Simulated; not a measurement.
# LuCo3B2, r2SCAN: a self-consistent calculation at fixed positions

Program: an electronic-structure code (development build), plane waves with its own PAW datasets. The cell is a crystal's, with a point defect. It was generated, and needn't be a real material.

## Input

Lengths are in Å, energies in eV and positions fractional. Keys for the starting density, mixing and convergence are left out.

```yaml
crystal:
  lattice:
    - [4.997157, 0.038358, 0.014517]
    - [-2.46536, 4.361566, 0.009946]
    - [0.008885, 0.012159, 3.086004]
  atoms:
    - { symbol: Lu, position: [0.009146, 0.005079, 0.998855] }
    - { symbol: Co, position: [0.343237, 0.673991, 0.002029] }
    - { symbol: B, position: [0.667266, 0.327871, 0.014631] }
    - { symbol: Co, position: [0.499108, 0.996662, 0.513094] }
    - { symbol: Co, position: [0.525136, 0.506513, 0.516805] }
    - { symbol: B, position: [0.010188, 0.503342, 0.513168] }
kpoints:
  mp_grid: { grid: [4, 4, 6], shift: [0.0, 0.0, 0.5] }
magnetization:
  spin_polarized: false
scf:
  occupations: { method: fermi_dirac }
  lower_state_search: "off"
hamiltonian:
  pseudopotentials: { kind: paw }
  xc: r2scan
basis:
  ecutwfc: 500
```

## Result

- Free energy: -30450.0602 eV per cell, -5075.0100 eV per atom (its zero depends on the PAW datasets)
- Energy extrapolated to zero smearing: -30449.9608 eV per cell
- Valence electrons: 82
- k-points at the start of the run: 48
- Spin: not polarised

Electrons near each atom are the smooth valence density's integral over a sphere (radii in Å: Lu 1.40, Co 1.39, B 1.15). The spheres may overlap, only waves up to 11 Å⁻¹ are summed, and the values aren't ionic charges.

| Atom | Electrons |
|---|---|
| Lu 1 | 22.93 |
| Co 2 | 17.90 |
| B 3 | 2.82 |
| Co 4 | 17.58 |
| Co 5 | 17.46 |
| B 6 | 2.65 |

Long-wave Fourier components of the smooth valence density, as its integral over the cell times exp(-iG·r), in electrons:

| h k l | d, Å | Re | Im |
|---|---|---|---|
| 0 1 0 | 4.380 | 10.7 | 11.5 |
| 1 0 0 | 4.369 | -15.8 | -9.49 |
| 1 -1 0 | 4.312 | 10.1 | 9.09 |
| 0 0 1 | 3.086 | 4.83 | 2.36 |
| 1 1 0 | 2.538 | 26.5 | -4.97 |
| 0 1 1 | 2.532 | 10.5 | 7.97 |
| 1 0 1 | 2.531 | 30.0 | -13.1 |
| 0 1 -1 | 2.514 | 10.5 | 8.20 |
| 1 -1 1 | 2.511 | 10.4 | 10.3 |
| 1 0 -1 | 2.510 | 30.3 | -9.42 |
| 1 -1 -1 | 2.508 | 10.1 | 9.46 |
| 1 -2 0 | 2.505 | 5.72 | 1.64 |
| 2 -1 0 | 2.498 | 26.8 | 1.02 |
| 0 2 0 | 2.190 | 28.5 | -9.25 |

This state isn't known to be the ground state.
